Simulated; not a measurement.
# GdPbAu, a composed functional: a self-consistent calculation at fixed positions

Program: an electronic-structure code (development build), plane waves with its own PAW datasets. The cell is strained, with displaced atoms. It was generated, and needn't be a real material.

## Input

Lengths are in Å, energies in eV and positions fractional. Keys for the starting density, mixing and convergence are left out.

```yaml
crystal:
  lattice:
    - [-0.036436, 3.391426, 3.361901]
    - [3.524371, 0.002245, 3.32322]
    - [3.479455, 3.307829, 0.047161]
  atoms:
    - { symbol: Gd, position: [0.506614, 0.515474, 0.490229] }
    - { symbol: Pb, position: [0.009887, 0.044084, 0.979485] }
    - { symbol: Au, position: [0.239729, 0.267579, 0.243182] }
kpoints:
  mp_grid: { grid: [5, 5, 5], shift: [0.5, 0.5, 0.5] }
magnetization:
  spin_polarized: false
scf:
  occupations: { method: methfessel_paxton, width: 0.0244 }
  lower_state_search: "off"
hamiltonian:
  pseudopotentials: { kind: paw }
  xc: { exchange: { slater: 0.37, b88: 0.63 }, correlation: pbesol }
basis:
  ecutwfc: 420
```

## Result

- Free energy: -34107.6765 eV per cell, -11369.2255 eV per atom (its zero depends on the PAW datasets)
- Energy extrapolated to zero smearing: -34107.6762 eV per cell
- Valence electrons: 51
- k-points at the start of the run: 63
- Spin: not polarised

Electrons near each atom are the smooth valence density's integral over a sphere (radii in Å: Gd 1.40, Pb 1.40, Au 1.40). The spheres may overlap, only waves up to 11 Å⁻¹ are summed, and the values aren't ionic charges.

| Atom | Electrons |
|---|---|
| Gd 1 | 15.88 |
| Pb 2 | 12.16 |
| Au 3 | 18.00 |

Long-wave Fourier components of the smooth valence density, as its integral over the cell times exp(-iG·r), in electrons:

| h k l | d, Å | Re | Im |
|---|---|---|---|
| 1 0 0 | 3.979 | -2.35 | -14.3 |
| 1 1 1 | 3.925 | -3.39 | 13.2 |
| 0 1 0 | 3.915 | -5.13 | -15.4 |
| 0 0 1 | 3.849 | -2.69 | -13.6 |
| 0 1 1 | 3.519 | 7.27 | -0.82 |
| 1 0 1 | 3.347 | 7.05 | -0.59 |
| 1 1 0 | 3.318 | 6.37 | -3.72 |
| 1 -1 0 | 2.455 | 23.7 | 3.37 |
| 1 2 1 | 2.418 | 22.7 | -5.20 |
| 1 0 -1 | 2.411 | 23.3 | -1.75 |
| 1 1 2 | 2.397 | 23.2 | -0.22 |
| 2 1 1 | 2.387 | 22.8 | -1.93 |
| 0 1 -1 | 2.327 | 21.7 | -4.76 |
| 1 -1 -1 | 2.118 | -3.58 | 7.97 |

This state isn't known to be the ground state.
